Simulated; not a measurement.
# HGeGaCa, PBE: a self-consistent calculation at fixed positions

Program: an electronic-structure code (development build), plane waves with its own PAW datasets. The cell is a crystal's, with a point defect. It was generated, and needn't be a real material.

## Input

Lengths are in Å, energies in eV and positions fractional. Keys for the starting density, mixing and convergence are left out.

```yaml
crystal:
  lattice:
    - [2.333811, 3.779202, -0.155404]
    - [-2.081605, 3.633591, -0.109469]
    - [-0.052039, -0.173245, 4.856255]
  atoms:
    - { symbol: H, position: [0.698388, 0.619794, 0.975852] }
    - { symbol: Ge, position: [0.322407, 0.347285, 0.477305] }
    - { symbol: Ga, position: [0.670358, 0.631839, 0.624829] }
    - { symbol: Ca, position: [0.015506, 0.929265, 0.987179] }
kpoints:
  mp_grid: { grid: [5, 5, 4], shift: [0.5, 0.0, 0.5] }
magnetization:
  spin_polarized: false
scf:
  occupations: { method: fermi_dirac }
  lower_state_search: "off"
hamiltonian:
  pseudopotentials: { kind: paw }
  xc: pbe
basis:
  ecutwfc: 420
```

## Result

- Free energy: -9911.9433 eV per cell, -2477.9858 eV per atom (its zero depends on the PAW datasets)
- Energy extrapolated to zero smearing: -9911.9417 eV per cell
- Valence electrons: 38
- k-points at the start of the run: 50
- Spin: not polarised

Electrons near each atom are the smooth valence density's integral over a sphere (radii in Å: H 0.66, Ge 1.40, Ga 1.40, Ca 1.40). The spheres may overlap, only waves up to 11 Å⁻¹ are summed, and the values aren't ionic charges.

| Atom | Electrons |
|---|---|
| H 1 | 0.67 |
| Ge 2 | 12.90 |
| Ga 3 | 12.17 |
| Ca 4 | 8.39 |

Long-wave Fourier components of the smooth valence density, as the integral over the cell of the density times exp(-iG·r), in electrons:

| h k l | d, Å | Re | Im |
|---|---|---|---|
| 0 0 1 | 4.846 | -11.2 | 6.87 |
| 1 0 0 | 3.900 | -3.39 | -0.84 |
| 1 1 0 | 3.693 | -2.79 | 1.48 |
| 0 1 0 | 3.680 | -7.75 | 1.89 |
| 1 0 -1 | 3.119 | 20.1 | 5.24 |
| 1 1 -1 | 3.042 | 4.46 | -0.05 |
| 1 0 1 | 2.963 | 5.57 | 1.04 |
| 0 1 -1 | 2.960 | 20.3 | 9.07 |
| 0 1 1 | 2.902 | 7.96 | 2.69 |
| 1 1 1 | 2.843 | 18.1 | -1.97 |
| 0 0 2 | 2.423 | 13.1 | -4.71 |
| 2 1 0 | 2.212 | 19.7 | 2.62 |
| 1 -1 0 | 2.204 | 19.0 | -2.93 |
| 1 0 -2 | 2.108 | -7.64 | -9.48 |

This state isn't known to be the ground state.
